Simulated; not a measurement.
# Li2CaF8Hf, PBE with spin-orbit coupling: a self-consistent calculation at fixed positions

Program: an electronic-structure code (development build), plane waves with its own PAW datasets. The cell is strained, with displaced atoms. It was generated, and needn't be a real material.

## Input

Lengths are in Å, energies in eV and positions fractional. Keys for the starting density, mixing and convergence are left out.

```yaml
crystal:
  lattice:
    - [0.013196, 5.063639, -0.134238]
    - [5.0133, 0.013196, -0.051422]
    - [2.566242, 2.676759, -5.359932]
  atoms:
    - { symbol: Li, position: [0.514788, 0.493432, 0.99728] }
    - { symbol: Ca, position: [0.031941, 0.975567, 0.010258] }
    - { symbol: F, position: [0.563526, 0.655484, 0.19267] }
    - { symbol: F, position: [0.30981, 0.72187, 0.823359] }
    - { symbol: F, position: [0.256451, 0.156731, 0.202822] }
    - { symbol: F, position: [0.900264, 0.454266, 0.799519] }
    - { symbol: F, position: [0.992351, 0.619938, 0.355959] }
    - { symbol: F, position: [0.370662, 0.386483, 0.662807] }
    - { symbol: F, position: [0.661263, 0.076447, 0.341452] }
    - { symbol: F, position: [0.953704, 0.994922, 0.653048] }
    - { symbol: Hf, position: [0.249595, 0.787335, 0.486451] }
    - { symbol: Li, position: [0.737762, 0.205983, 0.537411] }
kpoints:
  mp_grid: { grid: [4, 4, 4], shift: [0.0, 0.0, 0.5] }
magnetization:
  noncollinear: true
  spin_orbit: true
scf:
  occupations: { method: fermi_dirac }
hamiltonian:
  pseudopotentials: { kind: paw_fr }
  xc: pbe
basis:
  ecutwfc: 420
```

## Result

- Free energy: -24452.4601 eV per cell, -2037.7050 eV per atom (its zero depends on the PAW datasets)
- Energy extrapolated to zero smearing: -24452.4601 eV per cell
- Valence electrons: 98
- k-points at the start of the run: 32
- Spin: spinor wavefunctions, with every site's spin moment under 0.01 μB

Electrons near each atom are the smooth valence density's integral over a sphere (radii in Å: Li 1.40, Ca 1.40, F 0.96, Hf 1.40). The spheres may overlap, only waves up to 11 Å⁻¹ are summed, and the values aren't ionic charges.

| Atom | Electrons |
|---|---|
| Li 1 | 4.29 |
| Ca 2 | 8.61 |
| F 3 | 6.74 |
| F 4 | 6.76 |
| F 5 | 6.80 |
| F 6 | 6.78 |
| F 7 | 6.76 |
| F 8 | 6.77 |
| F 9 | 6.76 |
| F 10 | 6.80 |
| Hf 11 | 24.25 |
| Li 12 | 4.09 |

Long-wave Fourier components of the smooth valence density, as its integral over the cell times exp(-iG·r), in electrons:

| h k l | d, Å | Re | Im |
|---|---|---|---|
| 0 0 1 | 5.261 | -19.7 | -1.76 |
| 1 0 1 | 4.656 | 3.05 | 20.5 |
| 0 1 1 | 4.561 | -1.78 | -21.3 |
| 0 1 0 | 4.490 | 5.58 | 21.1 |
| 1 0 0 | 4.468 | 6.18 | -23.0 |
| 1 1 1 | 3.568 | -13.8 | 1.36 |
| 1 -1 0 | 3.553 | -10.8 | -4.79 |
| 1 1 2 | 3.026 | 24.8 | -3.19 |
| 1 -1 1 | 2.976 | 19.7 | 1.17 |
| 1 0 2 | 2.956 | 2.46 | -8.53 |
| 1 -1 -1 | 2.914 | 27.5 | 3.11 |
| 0 1 2 | 2.901 | 0.73 | 10.8 |
| 1 1 0 | 2.885 | 24.7 | -1.06 |
| 0 1 -1 | 2.847 | -6.30 | -4.33 |

This state isn't known to be the ground state.
